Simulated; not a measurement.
# Sn2As2Li4, a composed functional: a self-consistent calculation at fixed positions

Program: an electronic-structure code (development build), plane waves with its own PAW datasets. The cell is a known structure type with other elements put in, then strained and with its atoms displaced. It was generated, and needn't be a real material.

## Input

Lengths are in Å, energies in eV and positions fractional. Keys for the starting density, mixing and convergence are left out.

```yaml
crystal:
  lattice:
    - [4.401396, -0.012993, -0.008108]
    - [-2.21195, 3.759066, -0.011815]
    - [-0.015441, -0.034893, 8.92113]
  atoms:
    - { symbol: Sn, position: [0.006229, 0.004498, 0.256428] }
    - { symbol: Sn, position: [0.951772, 0.97186, 0.750056] }
    - { symbol: As, position: [0.686325, 0.381676, 0.255562] }
    - { symbol: As, position: [0.282614, 0.711507, 0.728519] }
    - { symbol: Li, position: [0.632126, 0.330747, 0.574568] }
    - { symbol: Li, position: [0.320667, 0.630531, 0.105711] }
    - { symbol: Li, position: [0.655659, 0.342252, 0.886322] }
    - { symbol: Li, position: [0.305762, 0.668721, 0.431523] }
kpoints:
  mp_grid: { grid: [5, 5, 2], shift: [0.5, 0.0, 0.5] }
magnetization:
  spin_polarized: false
scf:
  occupations: { method: fermi_dirac, width: 0.0104 }
  lower_state_search: "off"
hamiltonian:
  pseudopotentials: { kind: paw }
  xc:
    exchange: { pbe: { weight: 1.0, kappa: 0.659, mu: 0.1114 } }
    correlation: lyp
basis:
  ecutwfc: 420
```

## Result

- Free energy: -22255.6091 eV per cell, -2781.9511 eV per atom (its zero depends on the PAW datasets)
- Energy extrapolated to zero smearing: -22255.6083 eV per cell
- Valence electrons: 70
- k-points at the start of the run: 25
- Spin: not polarised

Electrons near each atom are the smooth valence density's integral over a sphere (radii in Å: Sn 1.40, As 1.40, Li 1.40). The spheres may overlap, only waves up to 11 Å⁻¹ are summed, and the values aren't ionic charges.

| Atom | Electrons |
|---|---|
| Sn 1 | 12.59 |
| Sn 2 | 12.64 |
| As 3 | 14.36 |
| As 4 | 14.43 |
| Li 5 | 2.71 |
| Li 6 | 2.67 |
| Li 7 | 2.72 |
| Li 8 | 2.70 |

Long-wave Fourier components of the smooth valence density, as its integral over the cell times exp(-iG·r), in electrons:

| h k l | d, Å | Re | Im |
|---|---|---|---|
| 0 0 1 | 8.921 | -3.67 | 0.11 |
| 0 0 2 | 4.460 | -41.8 | -1.63 |
| 1 -1 0 | 3.807 | 1.64 | -5.10 |
| 1 0 0 | 3.787 | 8.15 | 1.31 |
| 0 1 0 | 3.752 | 3.55 | 4.54 |
| 1 -1 1 | 3.502 | -10.8 | -5.94 |
| 1 -1 -1 | 3.500 | 14.3 | 6.18 |
| 1 0 -1 | 3.495 | -13.7 | 0.24 |
| 1 0 1 | 3.477 | 14.5 | 2.49 |
| 0 1 -1 | 3.469 | 16.6 | -6.80 |
| 0 1 1 | 3.449 | -16.2 | 4.14 |
| 0 0 3 | 2.974 | 3.30 | 0.61 |
| 1 0 -2 | 2.897 | -7.10 | -3.48 |
| 1 -1 2 | 2.897 | -2.48 | 6.64 |

This state isn't known to be the ground state.
